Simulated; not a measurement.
# Bi4MgIn, r2SCAN: a self-consistent calculation at fixed positions

Program: an electronic-structure code (development build), plane waves with its own PAW datasets. The cell is a known structure type with other elements put in, at an estimated volume. It was generated, and needn't be a real material.

## Input

Lengths are in Å, energies in eV and positions fractional. Keys for the starting density, mixing and convergence are left out.

```yaml
crystal:
  lattice:
    - [0.0, 4.258569, 4.258569]
    - [4.258569, 0.0, 4.258569]
    - [4.258569, 4.258569, 0.0]
  atoms:
    - { symbol: Bi, position: [0.625, 0.625, 0.625] }
    - { symbol: Bi, position: [0.125, 0.625, 0.625] }
    - { symbol: Bi, position: [0.625, 0.625, 0.125] }
    - { symbol: Bi, position: [0.625, 0.125, 0.625] }
    - { symbol: Mg, position: [0.0, 0.0, 0.0] }
    - { symbol: In, position: [0.25, 0.25, 0.25] }
kpoints:
  mp_grid: { grid: [4, 4, 4], shift: [0.0, 0.0, 0.0] }
magnetization:
  spin_polarized: false
scf:
  occupations: { method: fermi_dirac }
  lower_state_search: "off"
hamiltonian:
  pseudopotentials: { kind: paw }
  xc: r2scan
basis:
  ecutwfc: 500
```

## Result

- Free energy: -57179.1484 eV per cell, -9529.8581 eV per atom (its zero depends on the PAW datasets)
- Energy extrapolated to zero smearing: -57179.1054 eV per cell
- Valence electrons: 83
- k-points at the start of the run: 8
- Spin: not polarised

Electrons near each atom are the smooth valence density's integral over a sphere (radii in Å: Bi 1.40, Mg 1.40, In 1.40). The spheres may overlap, only waves up to 11 Å⁻¹ are summed, and the values aren't ionic charges.

| Atom | Electrons |
|---|---|
| Bi 1 | 13.03 |
| Bi 2 | 13.03 |
| Bi 3 | 13.03 |
| Bi 4 | 13.03 |
| Mg 5 | 8.65 |
| In 6 | 11.35 |

Long-wave Fourier components of the smooth valence density, as its integral over the cell times exp(-iG·r), in electrons:

| h k l | d, Å | Re | Im |
|---|---|---|---|
| 0 0 1 | 4.917 | -7.89 | 5.97 |
| 0 1 0 | 4.917 | -7.89 | 5.97 |
| 1 0 0 | 4.917 | -7.89 | 5.97 |
| 1 1 1 | 4.917 | -7.89 | -5.97 |
| 0 1 1 | 4.259 | -1.60 | 0.00 |
| 1 0 1 | 4.259 | -1.60 | 0.00 |
| 1 1 0 | 4.259 | -1.60 | 0.00 |
| 1 2 1 | 3.011 | 14.5 | 0.00 |
| 2 1 1 | 3.011 | 14.5 | 0.00 |
| 0 1 -1 | 3.011 | 14.5 | 0.00 |
| 1 0 -1 | 3.011 | 14.5 | 0.00 |
| 1 1 2 | 3.011 | 14.5 | 0.00 |
| 1 -1 0 | 3.011 | 14.5 | 0.00 |
| 0 1 2 | 2.568 | 15.8 | 15.7 |

This state isn't known to be the ground state.
